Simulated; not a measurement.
# Mg8Fe3, r2SCAN: a self-consistent calculation at fixed positions

Program: an electronic-structure code (development build), plane waves with its own PAW datasets. The cell is a crystal's, with a point defect. It was generated, and needn't be a real material.

## Input

Lengths are in Å, energies in eV and positions fractional. Keys for the starting density, mixing and convergence are left out.

```yaml
crystal:
  lattice:
    - [2.792829, 4.837517, -0.000206]
    - [-2.79343, 4.837864, -0.000697]
    - [0.000794, -0.000842, 9.025947]
  atoms:
    - { symbol: Mg, position: [0.824823, 0.842962, 0.255329] }
    - { symbol: Mg, position: [0.160575, 0.693758, 0.747771] }
    - { symbol: Mg, position: [0.336164, 0.823744, 0.254412] }
    - { symbol: Mg, position: [0.152358, 0.172546, 0.73782] }
    - { symbol: Mg, position: [0.834104, 0.329587, 0.251654] }
    - { symbol: Mg, position: [0.656403, 0.157018, 0.740665] }
    - { symbol: Fe, position: [0.332742, 0.337025, 0.060147] }
    - { symbol: Fe, position: [0.683611, 0.644322, 0.558466] }
    - { symbol: Fe, position: [0.658514, 0.665803, 0.932056] }
    - { symbol: Mg, position: [0.997072, 0.002361, 0.986697] }
    - { symbol: Mg, position: [0.005727, 0.995887, 0.493509] }
kpoints:
  mp_grid: { grid: [4, 4, 2], shift: [0.0, 0.0, 0.0] }
magnetization:
  spin_polarized: false
scf:
  occupations: { method: fermi_dirac, width: 0.0489 }
  lower_state_search: "off"
hamiltonian:
  pseudopotentials: { kind: paw }
  xc: r2scan
basis:
  ecutwfc: 500
```

## Result

- Free energy: -28854.3491 eV per cell, -2623.1226 eV per atom (its zero depends on the PAW datasets)
- Energy extrapolated to zero smearing: -28854.2564 eV per cell
- Valence electrons: 128
- k-points at the start of the run: 20
- Spin: not polarised

Electrons near each atom are the smooth valence density's integral over a sphere (radii in Å: Mg 1.40, Fe 1.40). The spheres may overlap, only waves up to 11 Å⁻¹ are summed, and the values aren't ionic charges.

| Atom | Electrons |
|---|---|
| Mg 1 | 8.98 |
| Mg 2 | 9.04 |
| Mg 3 | 8.98 |
| Mg 4 | 9.02 |
| Mg 5 | 8.99 |
| Mg 6 | 8.99 |
| Fe 7 | 14.96 |
| Fe 8 | 15.02 |
| Fe 9 | 14.95 |
| Mg 10 | 8.98 |
| Mg 11 | 9.06 |

Long-wave Fourier components of the smooth valence density, as its integral over the cell times exp(-iG·r), in electrons:

| h k l | d, Å | Re | Im |
|---|---|---|---|
| 0 0 1 | 9.026 | 11.8 | 6.58 |
| 0 1 0 | 4.838 | 4.15 | 11.8 |
| 1 1 0 | 4.838 | 6.73 | -12.7 |
| 1 0 0 | 4.838 | 5.23 | 12.7 |
| 0 0 2 | 4.513 | -4.01 | -7.38 |
| 0 1 -1 | 4.265 | -6.04 | -8.21 |
| 1 1 -1 | 4.264 | -5.71 | 13.3 |
| 1 0 1 | 4.264 | -7.28 | -12.7 |
| 0 1 1 | 4.264 | -5.22 | -11.3 |
| 1 0 -1 | 4.264 | -8.63 | -10.3 |
| 1 1 1 | 4.263 | -5.52 | 9.09 |
| 0 1 -2 | 3.300 | 2.37 | -0.16 |
| 1 1 -2 | 3.300 | -13.8 | -12.8 |
| 1 0 2 | 3.300 | -13.0 | 10.5 |

This state isn't known to be the ground state.
